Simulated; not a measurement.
# Zr4Mo8, PBE: a self-consistent calculation at fixed positions

Program: an electronic-structure code (development build), plane waves with its own PAW datasets. The cell is strained, with displaced atoms. It was generated, and needn't be a real material.

## Input

Lengths are in Å, energies in eV and positions fractional. Keys for the starting density, mixing and convergence are left out.

```yaml
crystal:
  lattice:
    - [-3.89464, 7.770481, 3.777628]
    - [3.77849, -0.071888, 3.805254]
    - [3.841803, 3.926422, -0.135201]
  atoms:
    - { symbol: Zr, position: [0.012239, 0.040755, 0.97898] }
    - { symbol: Zr, position: [0.472271, 0.431709, 0.996776] }
    - { symbol: Zr, position: [0.112717, 0.310026, 0.313633] }
    - { symbol: Zr, position: [0.632107, 0.853466, 0.262653] }
    - { symbol: Mo, position: [0.297747, 0.929647, 0.681915] }
    - { symbol: Mo, position: [0.806785, 0.465724, 0.561079] }
    - { symbol: Mo, position: [0.051861, 0.634647, 0.68344] }
    - { symbol: Mo, position: [0.579032, 0.192471, 0.600218] }
    - { symbol: Mo, position: [0.322976, 0.90677, 0.099181] }
    - { symbol: Mo, position: [0.828678, 0.521042, 0.103726] }
    - { symbol: Mo, position: [0.33552, 0.475877, 0.590591] }
    - { symbol: Mo, position: [0.805381, 0.912489, 0.624432] }
kpoints:
  mp_grid: { grid: [2, 4, 4], shift: [0.0, 0.0, 0.5] }
magnetization:
  spin_polarized: false
scf:
  occupations: { method: fermi_dirac }
  lower_state_search: "off"
hamiltonian:
  pseudopotentials: { kind: paw }
  xc: pbe
basis:
  ecutwfc: 420
```

## Result

- Free energy: -56380.8411 eV per cell, -4698.4034 eV per atom (its zero depends on the PAW datasets)
- Energy extrapolated to zero smearing: -56380.6450 eV per cell
- Valence electrons: 160
- k-points at the start of the run: 16
- Spin: not polarised

Electrons near each atom are the smooth valence density's integral over a sphere (radii in Å: Zr 1.40, Mo 1.40). The spheres may overlap, only waves up to 11 Å⁻¹ are summed, and the values aren't ionic charges.

| Atom | Electrons |
|---|---|
| Zr 1 | 10.03 |
| Zr 2 | 9.98 |
| Zr 3 | 9.94 |
| Zr 4 | 10.00 |
| Mo 5 | 12.90 |
| Mo 6 | 13.04 |
| Mo 7 | 12.78 |
| Mo 8 | 12.82 |
| Mo 9 | 12.86 |
| Mo 10 | 13.07 |
| Mo 11 | 12.75 |
| Mo 12 | 12.79 |

Long-wave Fourier components of the smooth valence density, as its integral over the cell times exp(-iG·r), in electrons:

| h k l | d, Å | Re | Im |
|---|---|---|---|
| 1 0 0 | 8.926 | 0.84 | 0.85 |
| 1 0 1 | 4.779 | 6.62 | -5.83 |
| 0 1 0 | 4.669 | -4.74 | 4.76 |
| 0 1 1 | 4.586 | 4.38 | 6.49 |
| 0 0 1 | 4.581 | -13.6 | 15.2 |
| 1 -1 0 | 4.481 | -6.99 | -13.5 |
| 2 0 0 | 4.463 | -10.9 | 15.6 |
| 1 1 1 | 4.373 | -15.4 | -7.48 |
| 2 0 1 | 3.922 | 6.00 | 6.78 |
| 1 1 0 | 3.862 | -6.07 | -2.10 |
| 1 -1 -1 | 3.838 | -4.45 | -1.35 |
| 1 0 -1 | 3.613 | -2.92 | -8.77 |
| 2 -1 0 | 3.562 | 6.42 | 4.14 |
| 2 1 1 | 3.489 | -4.20 | -8.95 |

This state isn't known to be the ground state.
